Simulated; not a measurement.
# Br8Pd2, r2SCAN: a self-consistent calculation at fixed positions

Program: an electronic-structure code (development build), plane waves with its own PAW datasets. The cell is a known structure type with other elements put in, at an estimated volume. It was generated, and needn't be a real material.

## Input

Lengths are in Å, energies in eV and positions fractional. Keys for the starting density, mixing and convergence are left out.

```yaml
crystal:
  lattice:
    - [0.0, 6.3064925, 3.97773076]
    - [0.0, -6.3064925, 3.97773076]
    - [6.37406175, 0.0, -3.97773076]
  atoms:
    - { symbol: Br, position: [0.289, 0.025, 0.314] }
    - { symbol: Br, position: [0.711, 0.975, 0.686] }
    - { symbol: Br, position: [0.725, 0.961, 0.186] }
    - { symbol: Br, position: [0.775, 0.539, 0.814] }
    - { symbol: Br, position: [0.788, 0.506, 0.316] }
    - { symbol: Br, position: [0.19, 0.472, 0.684] }
    - { symbol: Br, position: [0.222, 0.44, 0.184] }
    - { symbol: Br, position: [0.256, 0.038, 0.816] }
    - { symbol: Pd, position: [0.995, 0.995, 0.0] }
    - { symbol: Pd, position: [0.745, 0.245, 0.5] }
kpoints:
  mp_grid: { grid: [3, 3, 3], shift: [0.5, 0.5, 0.0] }
magnetization:
  spin_polarized: false
scf:
  occupations: { method: fermi_dirac }
  lower_state_search: "off"
hamiltonian:
  pseudopotentials: { kind: paw }
  xc: r2scan
basis:
  ecutwfc: 500
```

## Result

- Free energy: -36314.9098 eV per cell, -3631.4910 eV per atom (its zero depends on the PAW datasets)
- Energy extrapolated to zero smearing: -36314.6992 eV per cell
- Valence electrons: 92
- k-points at the start of the run: 8
- Spin: not polarised

Electrons near each atom are the smooth valence density's integral over a sphere (radii in Å: Br 1.40, Pd 1.40). The spheres may overlap, only waves up to 11 Å⁻¹ are summed, and the values aren't ionic charges.

| Atom | Electrons |
|---|---|
| Br 1 | 5.95 |
| Br 2 | 5.95 |
| Br 3 | 5.95 |
| Br 4 | 5.95 |
| Br 5 | 5.85 |
| Br 6 | 5.85 |
| Br 7 | 5.85 |
| Br 8 | 5.85 |
| Pd 9 | 16.94 |
| Pd 10 | 16.94 |

Long-wave Fourier components of the smooth valence density, as its integral over the cell times exp(-iG·r), in electrons:

| h k l | d, Å | Re | Im |
|---|---|---|---|
| 0 1 0 | 5.951 | 16.3 | -16.8 |
| 0 1 -1 | 5.951 | 16.8 | 16.3 |
| 1 0 0 | 5.951 | 16.8 | 16.3 |
| 1 0 -1 | 5.951 | 16.3 | -16.8 |
| 1 -1 1 | 4.483 | 30.7 | 0.00 |
| 1 -1 -1 | 4.483 | 30.7 | 0.00 |
| 0 1 1 | 3.593 | 11.9 | 13.2 |
| 0 1 -2 | 3.593 | 13.2 | -11.9 |
| 1 0 1 | 3.593 | 13.2 | -11.9 |
| 1 0 -2 | 3.593 | 11.9 | 13.2 |
| 1 -2 0 | 3.569 | 13.2 | -12.7 |
| 1 -2 1 | 3.569 | 12.7 | 13.2 |
| 2 -1 0 | 3.569 | 12.7 | -13.2 |
| 2 -1 -1 | 3.569 | 13.2 | 12.7 |

This state isn't known to be the ground state.
